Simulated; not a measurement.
# MnSbBiO6, PBE +U: a self-consistent calculation at fixed positions

Program: an electronic-structure code (development build), plane waves with its own PAW datasets. The cell is a crystal's, with a point defect. It was generated, and needn't be a real material.

## Input

Lengths are in Å, energies in eV and positions fractional. Keys for the starting density, mixing and convergence are left out.

```yaml
crystal:
  lattice:
    - [5.040404, 0.083907, 0.235322]
    - [-2.447532, 4.62319, -0.174416]
    - [0.210746, -0.058692, 4.729036]
  atoms:
    - { symbol: Mn, position: [0.018221, 0.993146, 0.998734], spin: 4.5 }
    - { symbol: Sb, position: [0.375941, 0.704858, 0.503223] }
    - { symbol: Bi, position: [0.682856, 0.366789, 0.536218] }
    - { symbol: O, position: [0.349862, 0.978675, 0.274473] }
    - { symbol: O, position: [0.939905, 0.365965, 0.245658] }
    - { symbol: O, position: [0.645937, 0.648309, 0.323332] }
    - { symbol: O, position: [0.01502, 0.623936, 0.747222] }
    - { symbol: O, position: [0.651156, 0.996127, 0.747075] }
    - { symbol: O, position: [0.3718, 0.369087, 0.739603] }
kpoints:
  mp_grid: { grid: [4, 4, 4], shift: [0.0, 0.0, 0.5] }
magnetization:
  spin_polarized: true
scf:
  occupations: { method: gaussian, width: 0.1696 }
hamiltonian:
  pseudopotentials: { kind: paw }
  xc: pbe
  hubbard:
    sites: [{ species: Mn, l: d, u_eff: 5.5 }]
    projectors: all-electron-ortho-atomic
total_charge: -1
basis:
  ecutwfc: 420
```

## Result

- Free energy: -26160.2814 eV per cell, -2906.6979 eV per atom (its zero depends on the PAW datasets)
- Energy extrapolated to zero smearing: -26160.2695 eV per cell
- Valence electrons: 82
- k-points at the start of the run: 32
- Spin: collinear
- Total spin moment of the cell: about 4.9 μB

Electrons near each atom are the smooth valence density's integral over a sphere (radii in Å: Mn 1.40, Sb 1.40, Bi 1.40, O 0.95). The spheres may overlap, only waves up to 11 Å⁻¹ are summed, and the values aren't ionic charges. The spin moments are the program's own, from other spheres that don't overlap.

| Atom | Electrons | Spin moment, μB |
|---|---|---|
| Mn 1 | 13.82 | 4.30 |
| Sb 2 | 14.84 | 0.00 |
| Bi 3 | 14.56 | 0.00 |
| O 4 | 5.78 | 0.01 |
| O 5 | 5.84 | 0.00 |
| O 6 | 6.12 | 0.00 |
| O 7 | 5.90 | 0.00 |
| O 8 | 5.79 | 0.01 |
| O 9 | 5.94 | 0.00 |

Eigenvalues of the Hubbard occupation matrices (spin up; spin down):

- Mn 1 3d: 0.99 0.99 1.00 1.00 1.00; 0.02 0.02 0.02 0.06 0.08

Long-wave Fourier components of the smooth valence density, as its integral over the cell times exp(-iG·r), in electrons:

| h k l | d, Å | Re | Im |
|---|---|---|---|
| 0 0 1 | 4.713 | -13.3 | 3.36 |
| 0 1 0 | 4.662 | -1.65 | 4.35 |
| 1 0 0 | 4.486 | -3.08 | 2.31 |
| 1 -1 0 | 4.361 | -2.54 | -2.19 |
| 1 0 1 | 3.367 | 22.8 | -4.42 |
| 0 1 -1 | 3.360 | 18.0 | -2.01 |
| 1 -1 1 | 3.359 | 16.2 | -0.88 |
| 0 1 1 | 3.271 | 21.2 | -6.10 |
| 1 0 -1 | 3.143 | 22.4 | -1.71 |
| 1 -1 -1 | 3.063 | 16.2 | -2.71 |
| 1 1 0 | 2.684 | 13.2 | -7.57 |
| 1 -2 0 | 2.604 | 14.1 | 2.51 |
| 2 -1 0 | 2.511 | 7.76 | -5.99 |
| 1 1 1 | 2.359 | -21.2 | 6.74 |

This state isn't known to be the ground state.
